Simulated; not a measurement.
# Bi2Rb2F12Sb, PBE: a self-consistent calculation at fixed positions

Program: an electronic-structure code (development build), plane waves with its own PAW datasets. The cell is a crystal's, with a point defect. It was generated, and needn't be a real material.

## Input

Lengths are in Å, energies in eV and positions fractional. Keys for the starting density, mixing and convergence are left out.

```yaml
crystal:
  lattice:
    - [3.951241, 6.60846, 0.101158]
    - [-3.942177, 2.237413, 2.738368]
    - [3.925899, -2.108537, 5.343753]
  atoms:
    - { symbol: Bi, position: [0.993889, 0.986933, 0.003658] }
    - { symbol: Bi, position: [0.505795, 0.976826, 0.493702] }
    - { symbol: Rb, position: [0.997904, 0.50876, 0.499332] }
    - { symbol: Rb, position: [0.510883, 0.49303, 0.001687] }
    - { symbol: F, position: [0.311824, 0.793377, 0.407034] }
    - { symbol: F, position: [0.811944, 0.797761, 0.930284] }
    - { symbol: F, position: [0.151426, 0.70655, 0.948199] }
    - { symbol: F, position: [0.667781, 0.71699, 0.455143] }
    - { symbol: F, position: [0.026191, 0.101188, 0.744635] }
    - { symbol: F, position: [0.532962, 0.122474, 0.250959] }
    - { symbol: F, position: [0.187927, 0.195662, 0.09711] }
    - { symbol: F, position: [0.697645, 0.210035, 0.596768] }
    - { symbol: F, position: [0.336494, 0.291636, 0.545596] }
    - { symbol: F, position: [0.84356, 0.288899, 0.051028] }
    - { symbol: F, position: [0.449463, 0.913591, 0.743701] }
    - { symbol: F, position: [0.958893, 0.881097, 0.251224] }
    - { symbol: Sb, position: [0.28613, 0.948998, 0.86521] }
kpoints:
  mp_grid: { grid: [3, 4, 3], shift: [0.5, 0.5, 0.0] }
magnetization:
  spin_polarized: false
scf:
  occupations: { method: fermi_dirac }
  lower_state_search: "off"
hamiltonian:
  pseudopotentials: { kind: paw }
  xc: pbe
basis:
  ecutwfc: 420
```

## Result

- Free energy: -47491.6361 eV per cell, -2793.6257 eV per atom (its zero depends on the PAW datasets)
- Energy extrapolated to zero smearing: -47491.5442 eV per cell
- Valence electrons: 147
- k-points at the start of the run: 18
- Spin: not polarised

Electrons near each atom are the smooth valence density's integral over a sphere (radii in Å: Bi 1.40, Rb 1.40, F 0.96, Sb 1.40). The spheres may overlap, only waves up to 11 Å⁻¹ are summed, and the values aren't ionic charges.

| Atom | Electrons |
|---|---|
| Bi 1 | 14.60 |
| Bi 2 | 14.19 |
| Rb 3 | 7.45 |
| Rb 4 | 7.47 |
| F 5 | 6.82 |
| F 6 | 6.90 |
| F 7 | 6.98 |
| F 8 | 6.81 |
| F 9 | 6.76 |
| F 10 | 6.75 |
| F 11 | 6.86 |
| F 12 | 6.73 |
| F 13 | 6.70 |
| F 14 | 6.75 |
| F 15 | 7.39 |
| F 16 | 6.78 |
| Sb 17 | 15.95 |

Long-wave Fourier components of the smooth valence density, as its integral over the cell times exp(-iG·r), in electrons:

| h k l | d, Å | Re | Im |
|---|---|---|---|
| 1 0 0 | 7.694 | -1.50 | -11.0 |
| 0 0 1 | 6.873 | 8.13 | 7.84 |
| 0 1 0 | 5.235 | 42.5 | 5.52 |
| 1 0 1 | 5.226 | 37.8 | -8.11 |
| 1 0 -1 | 5.032 | 20.6 | -5.20 |
| 0 1 -1 | 4.504 | 8.87 | -6.61 |
| 1 -1 0 | 4.342 | -5.52 | -11.3 |
| 1 1 0 | 4.315 | 1.02 | -9.56 |
| 1 -1 1 | 3.940 | 25.0 | -14.6 |
| 0 1 1 | 3.892 | 5.53 | 9.00 |
| 2 0 0 | 3.847 | 13.8 | 6.75 |
| 1 1 -1 | 3.836 | 16.5 | -6.87 |
| 1 1 1 | 3.496 | 41.1 | -2.23 |
| 1 -1 -1 | 3.450 | 22.7 | -3.36 |

This state isn't known to be the ground state.
